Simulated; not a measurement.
# SbCl, r2SCAN: a self-consistent calculation at fixed positions

Program: an electronic-structure code (development build), plane waves with its own PAW datasets. The system is an isolated atom, molecule or cluster in a periodic box.

## Input

Lengths are in Å, energies in eV and positions fractional. Keys for the starting density, mixing and convergence are left out.

```yaml
crystal:
  lattice:
    - [14.5185, 0.0, 0.0]
    - [0.0, 12.334383, 0.0]
    - [0.0, 0.0, 10.426923]
  atoms:
    - { symbol: Sb, position: [0.554191, 0.384438, 0.517616] }
    - { symbol: Cl, position: [0.741183, 0.474506, 0.44717] }
kpoints:
  mp_grid: { grid: [1, 1, 1], shift: [0.0, 0.0, 0.0] }
magnetization:
  spin_polarized: false
scf:
  occupations: { method: gaussian, width: 0.0137 }
  lower_state_search: "off"
hamiltonian:
  pseudopotentials: { kind: paw }
  xc: r2scan
basis:
  ecutwfc: 500
```

## Result

- Free energy: -7579.6126 eV per cell, -3789.8063 eV per atom (its zero depends on the PAW datasets)
- Energy extrapolated to zero smearing: -7579.6048 eV per cell
- Valence electrons: 22
- k-points at the start of the run: 1
- Spin: not polarised

Electrons near each atom are the smooth valence density's integral over a sphere (radii in Å: Sb 1.40, Cl 1.28). The spheres may overlap, only waves up to 11 Å⁻¹ are summed, and the values aren't ionic charges.

| Atom | Electrons |
|---|---|
| Sb 1 | 12.68 |
| Cl 2 | 6.01 |

Long-wave Fourier components of the smooth valence density, as its integral over the cell times exp(-iG·r), in electrons:

| h k l | d, Å | Re | Im |
|---|---|---|---|
| 1 0 0 | 14.518 | -13.9 | 11.9 |
| 0 1 0 | 12.334 | -17.5 | -10.5 |
| 0 0 1 | 10.427 | -20.3 | -0.70 |
| 1 1 0 | 9.400 | 14.3 | -1.46 |
| 1 -1 0 | 9.400 | 5.93 | -18.7 |
| 1 0 1 | 8.469 | 14.7 | -12.0 |
| 1 0 -1 | 8.469 | 11.4 | -9.51 |
| 0 1 1 | 7.963 | 16.7 | 10.8 |
| 0 1 -1 | 7.963 | 15.4 | 8.83 |
| 2 0 0 | 7.259 | 3.87 | -9.09 |
| 1 1 1 | 6.982 | -15.9 | 1.87 |
| 1 1 -1 | 6.982 | -10.8 | 0.11 |
| 1 -1 1 | 6.982 | -6.42 | 18.2 |
| 1 -1 -1 | 6.982 | -4.85 | 16.4 |

This state isn't known to be the ground state.
